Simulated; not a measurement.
# SrCoO3, revPBE +U with spin-orbit coupling: a self-consistent calculation at fixed positions

Program: an electronic-structure code (development build), plane waves with its own PAW datasets. The cell is strained, with displaced atoms. It was generated, and needn't be a real material.

## Input

Lengths are in Å, energies in eV and positions fractional. Keys for the starting density, mixing and convergence are left out.

```yaml
crystal:
  lattice:
    - [3.756662, 0.010022, -0.032259]
    - [0.010022, 3.759379, 0.023241]
    - [-0.032259, 0.023241, 3.772355]
  atoms:
    - { symbol: Sr, position: [0.950134, 0.91685, 0.944188] }
    - { symbol: Co, position: [0.546656, 0.513182, 0.52071], spin: 3, spin_axis: [0.99996, 0.00267, -0.00859] }
    - { symbol: O, position: [0.562804, 0.44411, 0.959294] }
    - { symbol: O, position: [0.061441, 0.494858, 0.504924] }
    - { symbol: O, position: [0.563374, 0.967611, 0.435884] }
kpoints:
  mp_grid: { grid: [5, 5, 5], shift: [0.5, 0.0, 0.0] }
magnetization:
  noncollinear: true
  spin_orbit: true
scf:
  occupations: { method: fermi_dirac }
hamiltonian:
  pseudopotentials: { kind: paw_fr }
  xc: revpbe
  hubbard:
    projectors: all-electron-ortho-atomic
    sites: [{ species: Co, l: d, u_eff: 6.16 }]
basis:
  ecutwfc: 420
```

## Result

- Free energy: -10381.0099 eV per cell, -2076.2020 eV per atom (its zero depends on the PAW datasets)
- Energy extrapolated to zero smearing: -10380.9778 eV per cell
- Valence electrons: 45
- k-points at the start of the run: 125
- Spin: spinor wavefunctions
- Total spin moment of the cell: about (0.2, 0.3, 1.0) μB

Electrons near each atom are the smooth valence density's integral over a sphere (radii in Å: Sr 1.40, Co 1.39, O 0.95). The spheres may overlap, only waves up to 11 Å⁻¹ are summed, and the values aren't ionic charges. The spin moments are the program's own, under a smooth weight round each atom that overlaps its neighbours', so an atom can show some of a neighbour's spin and they needn't add up to the total.

| Atom | Electrons | Spin moment (x, y, z), μB |
|---|---|---|
| Sr 1 | 8.36 | 0.00, 0.00, 0.00 |
| Co 2 | 18.48 | 0.31, 0.47, 1.49 |
| O 3 | 5.80 | 0.00, 0.01, 0.04 |
| O 4 | 5.70 | -0.02, -0.04, -0.11 |
| O 5 | 5.75 | -0.01, -0.01, -0.03 |

Eigenvalues of the Hubbard occupation matrices (spin and orbital together):

- Co 2 3d: 0.15 0.26 0.29 0.73 0.78 0.98 0.99 0.99 0.99 0.99

Long-wave Fourier components of the smooth valence density, as the integral over the cell of the density times exp(-iG·r), in electrons:

| h k l | d, Å | Re | Im |
|---|---|---|---|
| 0 0 1 | 3.772 | -12.7 | 3.29 |
| 0 1 0 | 3.759 | -13.3 | 3.23 |
| 1 0 0 | 3.756 | -11.9 | 7.75 |
| 1 0 -1 | 2.685 | 11.3 | -1.03 |
| 0 1 1 | 2.679 | 11.3 | -4.18 |
| 1 1 0 | 2.664 | 9.62 | 0.76 |
| 1 -1 0 | 2.650 | 11.1 | -2.01 |
| 0 1 -1 | 2.646 | 11.4 | 1.92 |
| 1 0 1 | 2.639 | 9.86 | -0.07 |
| 1 -1 -1 | 2.190 | -1.06 | -7.76 |
| 1 1 -1 | 2.180 | 1.86 | -0.21 |
| 1 1 1 | 2.173 | 1.90 | 7.72 |
| 1 -1 1 | 2.147 | 2.40 | 0.08 |
| 0 0 2 | 1.886 | 17.4 | 2.11 |

This state isn't known to be the ground state.
